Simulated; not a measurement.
# Si4N6Na2, r2SCAN: a self-consistent calculation at fixed positions

Program: an electronic-structure code (development build), plane waves with its own PAW datasets. The cell is strained, with displaced atoms. It was generated, and needn't be a real material.

## Input

Lengths are in Å, energies in eV and positions fractional. Keys for the starting density, mixing and convergence are left out.

```yaml
crystal:
  lattice:
    - [4.753237, 2.878987, -0.147803]
    - [4.662747, -2.723269, 0.098393]
    - [0.025457, 0.218274, -5.043135]
  atoms:
    - { symbol: Si, position: [0.014703, 0.331654, 0.992777] }
    - { symbol: Si, position: [0.997487, 0.656888, 0.493428] }
    - { symbol: Si, position: [0.663597, 0.995869, 0.998094] }
    - { symbol: Si, position: [0.318108, 0.018671, 0.491321] }
    - { symbol: "N", position: [0.094898, 0.357133, 0.628307] }
    - { symbol: "N", position: [0.923179, 0.626087, 0.104661] }
    - { symbol: "N", position: [0.605721, 0.932037, 0.618759] }
    - { symbol: "N", position: [0.373437, 0.08482, 0.118204] }
    - { symbol: "N", position: [0.192713, 0.819005, 0.526402] }
    - { symbol: "N", position: [0.805919, 0.197175, 0.028338] }
    - { symbol: Na, position: [0.345845, 0.641631, 0.016319] }
    - { symbol: Na, position: [0.646433, 0.345533, 0.523586] }
kpoints:
  mp_grid: { grid: [4, 4, 4], shift: [0.5, 0.0, 0.5] }
magnetization:
  spin_polarized: false
scf:
  occupations: { method: fermi_dirac }
  lower_state_search: "off"
hamiltonian:
  pseudopotentials: { kind: paw }
  xc: r2scan
basis:
  ecutwfc: 500
```

## Result

- Free energy: -7852.0558 eV per cell, -654.3380 eV per atom (its zero depends on the PAW datasets)
- Energy extrapolated to zero smearing: -7852.0558 eV per cell
- Valence electrons: 64
- k-points at the start of the run: 32
- Spin: not polarised

Electrons near each atom are the smooth valence density's integral over a sphere (radii in Å: Si 1.40, N 1.02, Na 1.40). The spheres may overlap, only waves up to 11 Å⁻¹ are summed, and the values aren't ionic charges.

| Atom | Electrons |
|---|---|
| Si 1 | 6.01 |
| Si 2 | 5.00 |
| Si 3 | 5.77 |
| Si 4 | 6.24 |
| N 5 | 5.38 |
| N 6 | 5.33 |
| N 7 | 5.19 |
| N 8 | 5.32 |
| N 9 | 5.33 |
| N 10 | 5.31 |
| Na 11 | 8.39 |
| Na 12 | 8.38 |

Long-wave Fourier components of the smooth valence density, as the integral over the cell of the density times exp(-iG·r), in electrons:

| h k l | d, Å | Re | Im |
|---|---|---|---|
| 0 0 1 | 5.029 | 0.50 | 0.70 |
| 1 0 0 | 4.872 | -2.55 | -1.36 |
| 0 1 0 | 4.736 | -1.71 | -1.56 |
| 1 1 0 | 4.706 | 2.56 | 0.46 |
| 1 0 1 | 3.648 | -0.20 | -2.62 |
| 0 1 -1 | 3.574 | -3.21 | 3.49 |
| 1 1 1 | 3.450 | -0.06 | 0.67 |
| 1 1 -1 | 3.422 | -0.70 | 0.99 |
| 1 0 -1 | 3.367 | 1.88 | -2.53 |
| 0 1 1 | 3.334 | 0.28 | 3.62 |
| 1 -1 0 | 2.792 | -14.1 | -0.39 |
| 2 1 0 | 2.773 | -9.40 | -0.06 |
| 1 2 0 | 2.699 | -9.79 | -0.61 |
| 1 -1 1 | 2.536 | -6.11 | 8.76 |

This state isn't known to be the ground state.
